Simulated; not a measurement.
# Si2As2Ta2Cd5Ce5, PBE: a self-consistent calculation at fixed positions

Program: an electronic-structure code (development build), plane waves with its own PAW datasets. The cell is a stack of two films. It was generated, and needn't be a real material.

## Input

Lengths are in Å, energies in eV and positions fractional. Keys for the starting density, mixing and convergence are left out.

```yaml
crystal:
  lattice:
    - [3.688132, 0.010532, -0.02822]
    - [-0.010532, -3.697287, -0.091841]
    - [-0.222274, 0.723391, 29.080963]
  atoms:
    - { symbol: Si, position: [0.987031, 0.18775, 0.023361] }
    - { symbol: Si, position: [0.553538, 0.695561, 0.02349] }
    - { symbol: As, position: [0.048585, 0.722425, 0.181687] }
    - { symbol: As, position: [0.464044, 0.161723, 0.121809] }
    - { symbol: Ta, position: [0.95447, 0.734798, 0.089215] }
    - { symbol: Ta, position: [0.489697, 0.191039, 0.21014] }
    - { symbol: Cd, position: [0.698028, 0.438343, 0.378565] }
    - { symbol: Cd, position: [0.650665, 0.47649, 0.519267] }
    - { symbol: Cd, position: [0.742373, 0.503988, 0.669554] }
    - { symbol: Cd, position: [0.685264, 0.413663, 0.816601] }
    - { symbol: Cd, position: [0.692685, 0.43983, 0.959327] }
    - { symbol: Ce, position: [0.216021, 0.946699, 0.299481] }
    - { symbol: Ce, position: [0.191156, 0.921372, 0.444184] }
    - { symbol: Ce, position: [0.184153, 0.951669, 0.588463] }
    - { symbol: Ce, position: [0.232388, 0.885142, 0.738794] }
    - { symbol: Ce, position: [0.226669, 0.910008, 0.888059] }
kpoints:
  mp_grid: { grid: [5, 5, 1], shift: [0.0, 0.5, 0.5] }
magnetization:
  spin_polarized: false
scf:
  occupations: { method: fermi_dirac }
  lower_state_search: "off"
hamiltonian:
  pseudopotentials: { kind: paw }
  xc: pbe
basis:
  ecutwfc: 420
```

## Result

- Free energy: -104997.0079 eV per cell, -6562.3130 eV per atom (its zero depends on the PAW datasets)
- Energy extrapolated to zero smearing: -104996.2704 eV per cell
- Valence electrons: 224
- k-points at the start of the run: 13
- Spin: not polarised

Electrons near each atom are the smooth valence density's integral over a sphere (radii in Å: Si 1.40, As 1.40, Ta 1.40, Cd 1.40, Ce 1.40). The spheres may overlap, only waves up to 11 Å⁻¹ are summed, and the values aren't ionic charges.

| Atom | Electrons |
|---|---|
| Si 1 | 3.63 |
| Si 2 | 4.02 |
| As 3 | 14.32 |
| As 4 | 14.33 |
| Ta 5 | 11.36 |
| Ta 6 | 11.16 |
| Cd 7 | 18.81 |
| Cd 8 | 18.81 |
| Cd 9 | 18.80 |
| Cd 10 | 18.78 |
| Cd 11 | 19.21 |
| Ce 12 | 9.33 |
| Ce 13 | 9.33 |
| Ce 14 | 9.30 |
| Ce 15 | 9.32 |
| Ce 16 | 9.32 |

Long-wave Fourier components of the smooth valence density, as its integral over the cell times exp(-iG·r), in electrons:

| h k l | d, Å | Re | Im |
|---|---|---|---|
| 0 0 1 | 29.051 | 5.83 | -4.74 |
| 0 0 2 | 14.526 | 1.19 | -9.47 |
| 0 0 3 | 9.684 | -15.9 | -7.73 |
| 0 0 4 | 7.263 | -14.8 | 15.2 |
| 0 0 5 | 5.810 | 4.31 | 19.0 |
| 0 0 6 | 4.842 | 22.9 | -2.99 |
| 0 0 7 | 4.150 | -19.3 | 43.8 |
| 0 1 0 | 3.694 | -38.6 | -4.91 |
| 1 0 0 | 3.688 | -18.9 | 37.4 |
| 0 1 -1 | 3.687 | 8.27 | 19.7 |
| 1 0 -1 | 3.666 | 22.4 | -0.47 |
| 1 0 1 | 3.651 | -17.6 | -6.75 |
| 0 1 1 | 3.642 | 9.95 | -24.4 |
| 0 0 8 | 3.631 | -13.3 | 3.49 |

This state isn't known to be the ground state.
